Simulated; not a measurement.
# Ta3B6, r2SCAN: a self-consistent calculation at fixed positions

Program: an electronic-structure code (development build), plane waves with its own PAW datasets. The cell is a slab in vacuum. It was generated, and needn't be a real material.

## Input

Lengths are in Å, energies in eV and positions fractional. Keys for the starting density, mixing and convergence are left out.

```yaml
crystal:
  lattice:
    - [3.154466, 0.0, 0.0]
    - [1.565877, 4.286344, 0.0]
    - [0.0, 0.0, 21.78065889]
  atoms:
    - { symbol: Ta, position: [0.120857, 0.209764, 0.39523464] }
    - { symbol: Ta, position: [0.480508, 0.612058, 0.49465483] }
    - { symbol: Ta, position: [0.744387, 0.021258, 0.59447222] }
    - { symbol: B, position: [0.498201, 0.605669, 0.39025449] }
    - { symbol: B, position: [0.879764, 0.020752, 0.47745668] }
    - { symbol: B, position: [0.009787, 0.455398, 0.57776819] }
    - { symbol: B, position: [0.873494, 0.826996, 0.41664394] }
    - { symbol: B, position: [0.198652, 0.182714, 0.50884454] }
    - { symbol: B, position: [0.391092, 0.620489, 0.60974551] }
kpoints:
  mp_grid: { grid: [6, 4, 1], shift: [0.0, 0.5, 0.0] }
magnetization:
  spin_polarized: false
scf:
  occupations: { method: cold, width: 0.0825 }
  lower_state_search: "off"
hamiltonian:
  pseudopotentials: { kind: paw }
  xc: r2scan
efield:
  axis: 3
  dipole_correction: true
  amplitude: -0.163
basis:
  ecutwfc: 500
```

## Result

- Free energy: -30771.9750 eV per cell, -3419.1083 eV per atom (its zero depends on the PAW datasets)
- Energy extrapolated to zero smearing: -30771.9739 eV per cell
- Valence electrons: 57
- k-points at the start of the run: 12
- Spin: not polarised

Electrons near each atom are the smooth valence density's integral over a sphere (radii in Å: Ta 1.40, B 1.15). The spheres may overlap, only waves up to 11 Å⁻¹ are summed, and the values aren't ionic charges.

| Atom | Electrons |
|---|---|
| Ta 1 | 11.37 |
| Ta 2 | 11.53 |
| Ta 3 | 11.20 |
| B 4 | 3.03 |
| B 5 | 3.66 |
| B 6 | 3.13 |
| B 7 | 3.37 |
| B 8 | 3.31 |
| B 9 | 2.94 |

Long-wave Fourier components of the smooth valence density, as the integral over the cell of the density times exp(-iG·r), in electrons:

| h k l | d, Å | Re | Im |
|---|---|---|---|
| 0 0 1 | 21.781 | -49.1 | -1.42 |
| 0 0 2 | 10.890 | 29.4 | 1.89 |
| 0 0 3 | 7.260 | -7.23 | -1.18 |
| 0 0 4 | 5.445 | -8.39 | -0.09 |
| 0 0 5 | 4.356 | 13.0 | 0.91 |
| 0 1 0 | 4.286 | 2.88 | -2.11 |
| 0 1 1 | 4.206 | -5.00 | 3.20 |
| 0 1 -1 | 4.206 | 1.49 | -1.31 |
| 0 1 2 | 3.989 | 3.47 | -1.59 |
| 0 1 -2 | 3.989 | -5.87 | 5.57 |
| 0 1 3 | 3.691 | 1.35 | -1.83 |
| 0 1 -3 | 3.691 | 8.43 | -8.86 |
| 0 0 6 | 3.630 | -7.81 | -0.56 |
| 0 1 4 | 3.368 | -7.43 | 5.37 |

This state isn't known to be the ground state.
